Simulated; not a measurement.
# Se8Cu4Nd4, PBE: a self-consistent calculation at fixed positions

Program: an electronic-structure code (development build), plane waves with its own PAW datasets. The cell is a crystal's, with a point defect. It was generated, and needn't be a real material.

## Input

Lengths are in Å, energies in eV and positions fractional. Keys for the starting density, mixing and convergence are left out.

```yaml
crystal:
  lattice:
    - [6.789015, 0.022997, -0.002353]
    - [0.025488, 7.390673, -0.016756]
    - [-0.925253, -0.019025, 7.083018]
  atoms:
    - { symbol: Se, position: [0.397386, 0.640292, 0.721487] }
    - { symbol: Se, position: [0.601743, 0.097347, 0.783083] }
    - { symbol: Se, position: [0.597997, 0.430912, 0.283558] }
    - { symbol: Cu, position: [0.432688, 0.892573, 0.226807] }
    - { symbol: Nd, position: [0.812052, 0.025891, 0.165896] }
    - { symbol: Nd, position: [0.166529, 0.556501, 0.289744] }
    - { symbol: Nd, position: [0.187561, 0.968003, 0.799509] }
    - { symbol: Nd, position: [0.841523, 0.4757, 0.677127] }
    - { symbol: Cu, position: [0.389173, 0.155145, 0.446823] }
    - { symbol: Se, position: [0.585981, 0.652351, 0.017844] }
    - { symbol: Cu, position: [0.591023, 0.82686, 0.578067] }
    - { symbol: Cu, position: [0.405146, 0.3542, 0.919226] }
    - { symbol: Se, position: [0.088913, 0.202417, 0.47997] }
    - { symbol: Se, position: [0.91023, 0.747893, 0.995388] }
    - { symbol: Se, position: [0.923885, 0.768109, 0.507481] }
    - { symbol: Se, position: [0.055205, 0.305915, 0.982454] }
kpoints:
  mp_grid: { grid: [3, 3, 3], shift: [0.0, 0.5, 0.5] }
magnetization:
  spin_polarized: false
scf:
  occupations: { method: fermi_dirac }
  lower_state_search: "off"
hamiltonian:
  pseudopotentials: { kind: paw }
  xc: pbe
basis:
  ecutwfc: 420
```

## Result

- Free energy: -99582.4762 eV per cell, -6223.9048 eV per atom (its zero depends on the PAW datasets)
- Energy extrapolated to zero smearing: -99581.2010 eV per cell
- Valence electrons: 260
- k-points at the start of the run: 14
- Spin: not polarised

Electrons near each atom are the smooth valence density's integral over a sphere (radii in Å: Se 1.40, Cu 1.40, Nd 1.40). The spheres may overlap, only waves up to 11 Å⁻¹ are summed, and the values aren't ionic charges.

| Atom | Electrons |
|---|---|
| Se 1 | 15.31 |
| Se 2 | 15.13 |
| Se 3 | 15.01 |
| Cu 4 | 18.40 |
| Nd 5 | 11.64 |
| Nd 6 | 11.53 |
| Nd 7 | 11.54 |
| Nd 8 | 11.64 |
| Cu 9 | 18.63 |
| Se 10 | 15.30 |
| Cu 11 | 18.68 |
| Cu 12 | 18.43 |
| Se 13 | 15.36 |
| Se 14 | 15.38 |
| Se 15 | 15.28 |
| Se 16 | 15.19 |

Long-wave Fourier components of the smooth valence density, as the integral over the cell of the density times exp(-iG·r), in electrons:

| h k l | d, Å | Re | Im |
|---|---|---|---|
| 0 1 0 | 7.391 | 3.66 | 11.0 |
| 0 0 1 | 7.083 | -1.16 | 7.43 |
| 1 0 0 | 6.731 | -35.0 | -1.74 |
| 1 0 -1 | 5.230 | 2.58 | 7.16 |
| 0 1 -1 | 5.125 | -18.4 | 0.44 |
| 0 1 1 | 5.102 | -21.4 | -3.75 |
| 1 1 0 | 4.992 | -34.3 | -6.67 |
| 1 -1 0 | 4.961 | 23.8 | 4.96 |
| 1 0 1 | 4.591 | -0.59 | 3.14 |
| 1 1 -1 | 4.286 | 22.2 | 10.4 |
| 1 -1 -1 | 4.253 | 13.2 | 5.82 |
| 1 1 1 | 3.902 | 18.3 | 10.3 |
| 1 -1 1 | 3.897 | 8.87 | 13.8 |
| 0 2 0 | 3.695 | -24.2 | 4.64 |

This state isn't known to be the ground state. Spin polarisation was switched off, and a magnetic state may lie much lower.
